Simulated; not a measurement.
# I2C5NH3, PBE with spin-orbit coupling: a self-consistent calculation at fixed positions

Program: an electronic-structure code (development build), plane waves with its own PAW datasets. The cell is a crystal's, with a point defect. It was generated, and needn't be a real material.

## Input

Lengths are in Å, energies in eV and positions fractional. Keys for the starting density, mixing and convergence are left out.

```yaml
crystal:
  lattice:
    - [-3.552013, 0.099107, 3.17398]
    - [3.483496, 0.054801, 3.098738]
    - [-0.089645, 8.505982, 3.347638]
  atoms:
    - { symbol: I, position: [0.026191, 0.019049, 0.662312] }
    - { symbol: I, position: [0.683937, 0.688382, 0.335451] }
    - { symbol: C, position: [0.793543, 0.778182, 0.998482] }
    - { symbol: C, position: [0.738315, 0.75325, 0.863504] }
    - { symbol: C, position: [0.600906, 0.603329, 0.133035] }
    - { symbol: "N", position: [0.519888, 0.515836, 0.862243] }
    - { symbol: C, position: [0.387815, 0.379975, 0.137798] }
    - { symbol: H, position: [0.495393, 0.498211, 0.747207] }
    - { symbol: H, position: [0.233346, 0.241805, 0.251677] }
    - { symbol: C, position: [0.345299, 0.341996, 0.998243] }
    - { symbol: H, position: [0.183203, 0.156743, 0.00297] }
kpoints:
  mp_grid: { grid: [4, 4, 2], shift: [0.5, 0.5, 0.5] }
magnetization:
  noncollinear: true
  spin_orbit: true
scf:
  occupations: { method: fermi_dirac }
hamiltonian:
  pseudopotentials: { kind: paw_fr }
  xc: pbe
basis:
  ecutwfc: 420
```

## Result

- Free energy: -16713.9561 eV per cell, -1519.4506 eV per atom (its zero depends on the PAW datasets)
- Energy extrapolated to zero smearing: -16713.9557 eV per cell
- Valence electrons: 62
- k-points at the start of the run: 16
- Spin: spinor wavefunctions, with every site's spin moment under 0.01 μB

Electrons near each atom are the smooth valence density's integral over a sphere (radii in Å: I 1.40, C 1.06, N 1.02, H 0.66). The spheres may overlap, only waves up to 11 Å⁻¹ are summed, and the values aren't ionic charges.

| Atom | Electrons |
|---|---|
| I 1 | 15.25 |
| I 2 | 15.16 |
| C 3 | 4.67 |
| C 4 | 4.60 |
| C 5 | 4.69 |
| N 6 | 5.59 |
| C 7 | 4.78 |
| H 8 | 0.78 |
| H 9 | 0.87 |
| C 10 | 4.96 |
| H 11 | 0.87 |

Long-wave Fourier components of the smooth valence density, as its integral over the cell times exp(-iG·r), in electrons:

| h k l | d, Å | Re | Im |
|---|---|---|---|
| 0 0 1 | 8.421 | 2.48 | 0.64 |
| 1 0 1 | 4.607 | -1.99 | 12.3 |
| 1 0 0 | 4.500 | -2.52 | 12.2 |
| 0 1 1 | 4.498 | -2.43 | 11.7 |
| 0 1 0 | 4.432 | -1.88 | 12.8 |
| 0 0 2 | 4.210 | -8.19 | 0.89 |
| 1 0 2 | 3.700 | -16.3 | -18.2 |
| 0 1 2 | 3.623 | -16.0 | -17.8 |
| 1 0 -1 | 3.538 | -16.6 | -15.8 |
| 0 1 -1 | 3.523 | -16.3 | -16.0 |
| 1 -1 0 | 3.517 | 41.6 | -0.53 |
| 1 -1 1 | 3.259 | 2.38 | 0.30 |
| 1 -1 -1 | 3.231 | 1.31 | -0.88 |
| 1 1 1 | 3.133 | -7.08 | 23.7 |

This state isn't known to be the ground state.
